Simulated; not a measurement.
# RuCu, r2SCAN with spin-orbit coupling: a self-consistent calculation at fixed positions

Program: an electronic-structure code (development build), plane waves with its own PAW datasets. The cell is a known structure type with other elements put in, at an estimated volume. It was generated, and needn't be a real material.

## Input

Lengths are in Å, energies in eV and positions fractional. Keys for the starting density, mixing and convergence are left out.

```yaml
crystal:
  lattice:
    - [2.958782, 0.0, 0.0]
    - [0.0, 2.958782, 0.0]
    - [0.0, 0.0, 2.958782]
  atoms:
    - { symbol: Ru, position: [0.5, 0.5, 0.5] }
    - { symbol: Cu, position: [0.0, 0.0, 0.0] }
kpoints:
  mp_grid: { grid: [6, 6, 6], shift: [0.0, 0.0, 0.0] }
magnetization:
  noncollinear: true
  spin_orbit: true
scf:
  occupations: { method: methfessel_paxton, width: 0.0107 }
hamiltonian:
  pseudopotentials: { kind: paw_fr }
  xc: r2scan
basis:
  ecutwfc: 500
```

## Result

- Free energy: -12512.8167 eV per cell, -6256.4084 eV per atom (its zero depends on the PAW datasets)
- Energy extrapolated to zero smearing: -12512.8167 eV per cell
- Valence electrons: 35
- k-points at the start of the run: 20
- Spin: spinor wavefunctions, with every site's spin moment under 0.01 μB

Electrons near each atom are the smooth valence density's integral over a sphere (radii in Å: Ru 1.40, Cu 1.40). The spheres may overlap, only waves up to 11 Å⁻¹ are summed, and the values aren't ionic charges.

| Atom | Electrons |
|---|---|
| Ru 1 | 15.35 |
| Cu 2 | 19.00 |

Long-wave Fourier components of the smooth valence density, as its integral over the cell times exp(-iG·r), in electrons:

| h k l | d, Å | Re | Im |
|---|---|---|---|
| 0 0 1 | 2.959 | 4.95 | 0.00 |
| 0 1 0 | 2.959 | 4.95 | 0.00 |
| 1 0 0 | 2.959 | 4.95 | 0.00 |
| 0 1 1 | 2.092 | 17.9 | 0.00 |
| 0 1 -1 | 2.092 | 17.9 | 0.00 |
| 1 0 1 | 2.092 | 17.9 | 0.00 |
| 1 0 -1 | 2.092 | 17.9 | 0.00 |
| 1 1 0 | 2.092 | 17.9 | 0.00 |
| 1 -1 0 | 2.092 | 17.9 | 0.00 |
| 1 1 1 | 1.708 | 5.61 | 0.00 |
| 1 1 -1 | 1.708 | 5.61 | 0.00 |
| 1 -1 1 | 1.708 | 5.61 | 0.00 |
| 1 -1 -1 | 1.708 | 5.61 | 0.00 |
| 0 0 2 | 1.479 | 11.5 | 0.00 |

A later search on this cell and these settings reached a state 25 meV per atom lower, so the state above isn't the ground state.
